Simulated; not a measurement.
# Na6Pt4Br2, PBE: a self-consistent calculation at fixed positions

Program: an electronic-structure code (development build), plane waves with its own PAW datasets. The cell is a known structure type with other elements put in, then strained and with its atoms displaced. It was generated, and needn't be a real material.

## Input

Lengths are in Å, energies in eV and positions fractional. Keys for the starting density, mixing and convergence are left out.

```yaml
crystal:
  lattice:
    - [3.938266, 0.006105, -0.00548]
    - [0.016225, 10.1921, -0.002773]
    - [-0.011006, -0.010545, 7.897932]
  atoms:
    - { symbol: Na, position: [0.504778, 0.970531, 0.585431] }
    - { symbol: Na, position: [0.998938, 0.298694, 0.324821] }
    - { symbol: Na, position: [0.114362, 0.712911, 0.298678] }
    - { symbol: Na, position: [0.61353, 0.99737, 0.056084] }
    - { symbol: Na, position: [0.007806, 0.730265, 0.856943] }
    - { symbol: Na, position: [0.020855, 0.282394, 0.821643] }
    - { symbol: Pt, position: [0.504623, 0.6717, 0.557089] }
    - { symbol: Pt, position: [0.505433, 0.315513, 0.052818] }
    - { symbol: Pt, position: [0.93341, 0.022517, 0.299906] }
    - { symbol: Pt, position: [0.939318, 0.999528, 0.806242] }
    - { symbol: Br, position: [0.513687, 0.70967, 0.068399] }
    - { symbol: Br, position: [0.536755, 0.314484, 0.590247] }
kpoints:
  mp_grid: { grid: [5, 2, 3], shift: [0.0, 0.0, 0.5] }
magnetization:
  spin_polarized: false
scf:
  occupations: { method: fermi_dirac }
  lower_state_search: "off"
hamiltonian:
  pseudopotentials: { kind: paw }
  xc: pbe
basis:
  ecutwfc: 420
```

## Result

- Free energy: -64572.8960 eV per cell, -5381.0747 eV per atom (its zero depends on the PAW datasets)
- Energy extrapolated to zero smearing: -64572.6784 eV per cell
- Valence electrons: 140
- k-points at the start of the run: 16
- Spin: not polarised

Electrons near each atom are the smooth valence density's integral over a sphere (radii in Å: Na 1.40, Pt 1.40, Br 1.40). The spheres may overlap, only waves up to 11 Å⁻¹ are summed, and the values aren't ionic charges.

| Atom | Electrons |
|---|---|
| Na 1 | 8.47 |
| Na 2 | 8.32 |
| Na 3 | 8.49 |
| Na 4 | 8.78 |
| Na 5 | 8.42 |
| Na 6 | 8.46 |
| Pt 7 | 16.68 |
| Pt 8 | 16.71 |
| Pt 9 | 16.76 |
| Pt 10 | 16.86 |
| Br 11 | 6.18 |
| Br 12 | 6.08 |

Long-wave Fourier components of the smooth valence density, as its integral over the cell times exp(-iG·r), in electrons:

| h k l | d, Å | Re | Im |
|---|---|---|---|
| 0 1 0 | 10.192 | 24.8 | -0.67 |
| 0 0 1 | 7.898 | 4.41 | 1.03 |
| 0 1 -1 | 6.248 | 9.36 | -17.0 |
| 0 1 1 | 6.238 | -2.56 | -13.5 |
| 0 2 0 | 5.096 | -10.4 | 0.93 |
| 0 2 -1 | 4.285 | -2.64 | 12.4 |
| 0 2 1 | 4.279 | -4.76 | 15.7 |
| 0 0 2 | 3.949 | -3.25 | 4.18 |
| 1 0 0 | 3.938 | 3.95 | 11.6 |
| 0 1 -2 | 3.684 | -19.6 | -6.13 |
| 0 1 2 | 3.680 | -15.3 | 13.1 |
| 1 1 0 | 3.677 | 24.3 | 11.0 |
| 1 -1 0 | 3.670 | 13.8 | 19.7 |
| 1 0 -1 | 3.528 | 5.44 | 6.56 |

This state isn't known to be the ground state.
